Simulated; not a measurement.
# Cu4SrAs2, PBE: a self-consistent calculation at fixed positions

Program: an electronic-structure code (development build), plane waves with its own PAW datasets. The cell is a known structure type with other elements put in, then strained and with its atoms displaced. It was generated, and needn't be a real material.

## Input

Lengths are in Å, energies in eV and positions fractional. Keys for the starting density, mixing and convergence are left out.

```yaml
crystal:
  lattice:
    - [2.108475, 3.573164, 0.021989]
    - [-2.186338, 3.618118, 0.053684]
    - [-0.035118, -2.31291, 7.662257]
  atoms:
    - { symbol: Cu, position: [0.125775, 0.135047, 0.431577] }
    - { symbol: Cu, position: [0.880825, 0.833849, 0.57663] }
    - { symbol: Cu, position: [0.458374, 0.447527, 0.3358] }
    - { symbol: Cu, position: [0.573, 0.572298, 0.684199] }
    - { symbol: Sr, position: [0.987293, 0.005464, 0.003804] }
    - { symbol: As, position: [0.252781, 0.218519, 0.739618] }
    - { symbol: As, position: [0.752689, 0.727286, 0.260078] }
kpoints:
  mp_grid: { grid: [5, 5, 3], shift: [0.0, 0.0, 0.5] }
magnetization:
  spin_polarized: false
scf:
  occupations: { method: fermi_dirac }
  lower_state_search: "off"
hamiltonian:
  pseudopotentials: { kind: paw }
  xc: pbe
basis:
  ecutwfc: 420
```

## Result

- Free energy: -39759.2859 eV per cell, -5679.8980 eV per atom (its zero depends on the PAW datasets)
- Energy extrapolated to zero smearing: -39759.2579 eV per cell
- Valence electrons: 116
- k-points at the start of the run: 38
- Spin: not polarised

Electrons near each atom are the smooth valence density's integral over a sphere (radii in Å: Cu 1.40, Sr 1.40, As 1.40). The spheres may overlap, only waves up to 11 Å⁻¹ are summed, and the values aren't ionic charges.

| Atom | Electrons |
|---|---|
| Cu 1 | 18.72 |
| Cu 2 | 18.68 |
| Cu 3 | 18.74 |
| Cu 4 | 18.72 |
| Sr 5 | 8.09 |
| As 6 | 14.29 |
| As 7 | 14.28 |

Long-wave Fourier components of the smooth valence density, as its integral over the cell times exp(-iG·r), in electrons:

| h k l | d, Å | Re | Im |
|---|---|---|---|
| 0 0 1 | 7.686 | -42.3 | 1.67 |
| 0 0 2 | 3.843 | -15.9 | 0.99 |
| 0 1 0 | 3.687 | -4.41 | 3.54 |
| 1 0 0 | 3.607 | -1.10 | 2.89 |
| 1 1 -1 | 3.540 | -5.39 | 5.20 |
| 0 1 -1 | 3.516 | 2.18 | -4.43 |
| 1 0 -1 | 3.484 | -4.13 | 0.09 |
| 1 1 0 | 3.452 | 1.51 | -7.07 |
| 0 1 1 | 3.161 | 1.63 | 1.06 |
| 1 0 1 | 3.083 | 0.59 | 0.69 |
| 1 1 -2 | 3.021 | 3.19 | 0.05 |
| 1 0 -2 | 2.866 | 11.0 | 0.61 |
| 1 1 1 | 2.865 | 4.92 | -1.83 |
| 0 1 -2 | 2.862 | 4.62 | -0.43 |

This state isn't known to be the ground state.
